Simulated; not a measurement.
# Pt8Ti, PBE: a self-consistent calculation at fixed positions

Program: an electronic-structure code (development build), plane waves with its own PAW datasets. The cell is a slab in vacuum. It was generated, and needn't be a real material.

## Input

Lengths are in Å, energies in eV and positions fractional. Keys for the starting density, mixing and convergence are left out.

```yaml
crystal:
  lattice:
    - [6.325266, 0.0, 0.0]
    - [-0.598291, -6.524874, 0.0]
    - [0.0, 0.0, 12.510134]
  atoms:
    - { symbol: Pt, position: [0.510523, 0.145007, 0.273995] }
    - { symbol: Pt, position: [0.824152, 0.480516, 0.235861] }
    - { symbol: Pt, position: [0.30288, 0.051582, 0.047289] }
    - { symbol: Pt, position: [0.963201, 0.755825, 0.038376] }
    - { symbol: Ti, position: [0.918286, 0.073045, 0.139387] }
    - { symbol: Pt, position: [0.200397, 0.379299, 0.121758] }
    - { symbol: Pt, position: [0.188367, 0.846772, 0.234801] }
    - { symbol: Pt, position: [0.599003, 0.725326, 0.143703] }
    - { symbol: Pt, position: [0.583855, 0.33419, 0.047193] }
kpoints:
  mp_grid: { grid: [3, 3, 1], shift: [0.0, 0.0, 0.0] }
magnetization:
  spin_polarized: false
scf:
  occupations: { method: fermi_dirac, width: 0.0268 }
  lower_state_search: "off"
hamiltonian:
  pseudopotentials: { kind: paw }
  xc: pbe
basis:
  ecutwfc: 420
```

## Result

- Free energy: -102674.5053 eV per cell, -11408.2784 eV per atom (its zero depends on the PAW datasets)
- Energy extrapolated to zero smearing: -102674.4842 eV per cell
- Valence electrons: 156
- k-points at the start of the run: 5
- Spin: not polarised

Electrons near each atom are the smooth valence density's integral over a sphere (radii in Å: Pt 1.40, Ti 1.40). The spheres may overlap, only waves up to 11 Å⁻¹ are summed, and the values aren't ionic charges.

| Atom | Electrons |
|---|---|
| Pt 1 | 16.59 |
| Pt 2 | 16.71 |
| Pt 3 | 16.96 |
| Pt 4 | 16.79 |
| Ti 5 | 10.77 |
| Pt 6 | 16.84 |
| Pt 7 | 16.71 |
| Pt 8 | 16.77 |
| Pt 9 | 16.83 |

Long-wave Fourier components of the smooth valence density, as its integral over the cell times exp(-iG·r), in electrons:

| h k l | d, Å | Re | Im |
|---|---|---|---|
| 0 0 1 | 12.510 | 81.6 | -101 |
| 0 1 0 | 6.525 | 6.10 | -4.25 |
| 1 0 0 | 6.299 | -5.22 | -3.64 |
| 0 0 2 | 6.255 | -11.0 | -67.7 |
| 0 1 1 | 5.785 | -0.40 | -3.05 |
| 0 1 -1 | 5.785 | 3.19 | 1.68 |
| 1 0 1 | 5.626 | 1.83 | -1.12 |
| 1 0 -1 | 5.626 | 1.71 | -9.45 |
| 1 -1 0 | 4.754 | 0.13 | -46.8 |
| 0 1 2 | 4.515 | 4.14 | 0.79 |
| 0 1 -2 | 4.515 | -0.46 | -7.28 |
| 1 -1 1 | 4.444 | -5.50 | -12.7 |
| 1 -1 -1 | 4.444 | 40.4 | -28.3 |
| 1 0 2 | 4.438 | -1.81 | -10.5 |

This state isn't known to be the ground state.
